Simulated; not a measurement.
# TbBi, a composed functional: a self-consistent calculation at fixed positions

Program: an electronic-structure code (development build), plane waves with its own PAW datasets. The cell is a known structure type with other elements put in, at an estimated volume. It was generated, and needn't be a real material.

## Input

Lengths are in Å, energies in eV and positions fractional. Keys for the starting density, mixing and convergence are left out.

```yaml
crystal:
  lattice:
    - [3.922013, 0.0, 0.0]
    - [0.0, 3.922013, 0.0]
    - [0.0, 0.0, 3.922013]
  atoms:
    - { symbol: Tb, position: [0.0, 0.0, 0.0] }
    - { symbol: Bi, position: [0.5, 0.5, 0.5] }
kpoints:
  mp_grid: { grid: [3, 3, 3], shift: [0, 0, 0] }
magnetization:
  spin_polarized: false
scf:
  occupations: { method: fermi_dirac }
hamiltonian:
  pseudopotentials: { kind: paw }
  xc:
    exchange: pbe
    correlation: pbe
    exx: { coeff: 0.327, omega: 0.292 }
basis:
  ecutwfc: 420
```

## Result

The hybrid ran on the mesh above. Its free energy and density were then corrected to a 5×5×5 mesh, by adding the change that a PBE run showed between the two meshes.

- Free energy: -22341.6147 eV per cell, -11170.8074 eV per atom (its zero depends on the PAW datasets)
- Valence electrons: 34
- Spin: not polarised

Electrons near each atom are the smooth valence density's integral over a sphere (radii in Å: Tb 1.40, Bi 1.40). The spheres may overlap, only waves up to 11 Å⁻¹ are summed, and the values aren't ionic charges.

| Atom | Electrons |
|---|---|
| Tb 1 | 16.58 |
| Bi 2 | 12.99 |

Long-wave Fourier components of the smooth valence density, as its integral over the cell times exp(-iG·r), in electrons:

| h k l | d, Å | Re | Im |
|---|---|---|---|
| 0 0 1 | 3.922 | 3.45 | 0.00 |
| 0 1 0 | 3.922 | 3.45 | 0.00 |
| 1 0 0 | 3.922 | 3.45 | 0.00 |
| 0 1 1 | 2.773 | 18.0 | 0.00 |
| 0 1 -1 | 2.773 | 18.0 | 0.00 |
| 1 0 1 | 2.773 | 18.0 | 0.00 |
| 1 0 -1 | 2.773 | 18.0 | 0.00 |
| 1 1 0 | 2.773 | 18.0 | 0.00 |
| 1 -1 0 | 2.773 | 18.0 | 0.00 |
| 1 1 1 | 2.264 | 3.62 | 0.00 |
| 1 1 -1 | 2.264 | 3.60 | 0.00 |
| 1 -1 1 | 2.264 | 3.60 | 0.00 |
| 1 -1 -1 | 2.264 | 3.60 | 0.00 |
| 0 0 2 | 1.961 | 11.5 | 0.00 |

A later search on this cell and these settings reached a lower state, so the state above isn't the ground state.
